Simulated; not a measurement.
# YbNi2Ge2, r2SCAN0: a self-consistent calculation at fixed positions

Program: an electronic-structure code (development build), plane waves with its own PAW datasets. The cell is strained, with displaced atoms. It was generated, and needn't be a real material.

## Input

Lengths are in Å, energies in eV and positions fractional. Keys for the starting density, mixing and convergence are left out.

```yaml
crystal:
  lattice:
    - [-0.018436, 4.021422, 0.009331]
    - [3.992026, -0.018436, 0.02798]
    - [1.952763, 1.990144, -4.836043]
  atoms:
    - { symbol: Yb, position: [0.000582, 0.985195, 0.023839] }
    - { symbol: Ni, position: [0.733005, 0.24669, 0.491191] }
    - { symbol: Ni, position: [0.286893, 0.731059, 0.492413] }
    - { symbol: Ge, position: [0.386292, 0.441414, 0.216633] }
    - { symbol: Ge, position: [0.59463, 0.634664, 0.746969] }
kpoints:
  mp_grid: { grid: [3, 3, 2], shift: [0, 0, 0] }
magnetization:
  spin_polarized: false
scf:
  occupations: { method: fermi_dirac }
hamiltonian:
  pseudopotentials: { kind: paw }
  xc: r2scan0
basis:
  ecutwfc: 500
```

## Result

The hybrid ran on the mesh above. Its free energy and density were then corrected to a 5×5×4 mesh, by adding the change that an r2SCAN run showed between the two meshes.

- Free energy: -34090.5655 eV per cell, -6818.1131 eV per atom (its zero depends on the PAW datasets)
- Valence electrons: 88
- k-points at the start of the run: 10
- Spin: not polarised

Electrons near each atom are the smooth valence density's integral over a sphere (radii in Å: Yb 1.40, Ni 1.38, Ge 1.40). The spheres may overlap, only waves up to 11 Å⁻¹ are summed, and the values aren't ionic charges.

| Atom | Electrons |
|---|---|
| Yb 1 | 22.18 |
| Ni 2 | 17.89 |
| Ni 3 | 18.11 |
| Ge 4 | 13.45 |
| Ge 5 | 13.48 |

Long-wave Fourier components of the smooth valence density, as the integral over the cell of the density times exp(-iG·r), in electrons:

| h k l | d, Å | Re | Im |
|---|---|---|---|
| 0 0 1 | 4.854 | -9.82 | -4.45 |
| 1 0 0 | 3.721 | -3.74 | -0.79 |
| 0 1 0 | 3.710 | -0.37 | 5.82 |
| 1 0 1 | 3.709 | 8.91 | -5.43 |
| 0 1 1 | 3.674 | 5.90 | 0.86 |
| 1 -1 0 | 2.846 | 7.99 | 7.49 |
| 1 1 1 | 2.820 | 7.75 | -3.70 |
| 0 1 -1 | 2.531 | 23.6 | 0.62 |
| 1 0 -1 | 2.527 | 27.9 | 1.18 |
| 1 0 2 | 2.515 | 20.7 | -1.30 |
| 0 1 2 | 2.497 | 25.3 | -3.33 |
| 1 -1 1 | 2.462 | 40.1 | -4.53 |
| 1 1 0 | 2.453 | 43.8 | 0.54 |
| 1 -1 -1 | 2.448 | 38.7 | -3.52 |

This state isn't known to be the ground state. Spin polarisation was switched off, and a magnetic state may lie much lower.
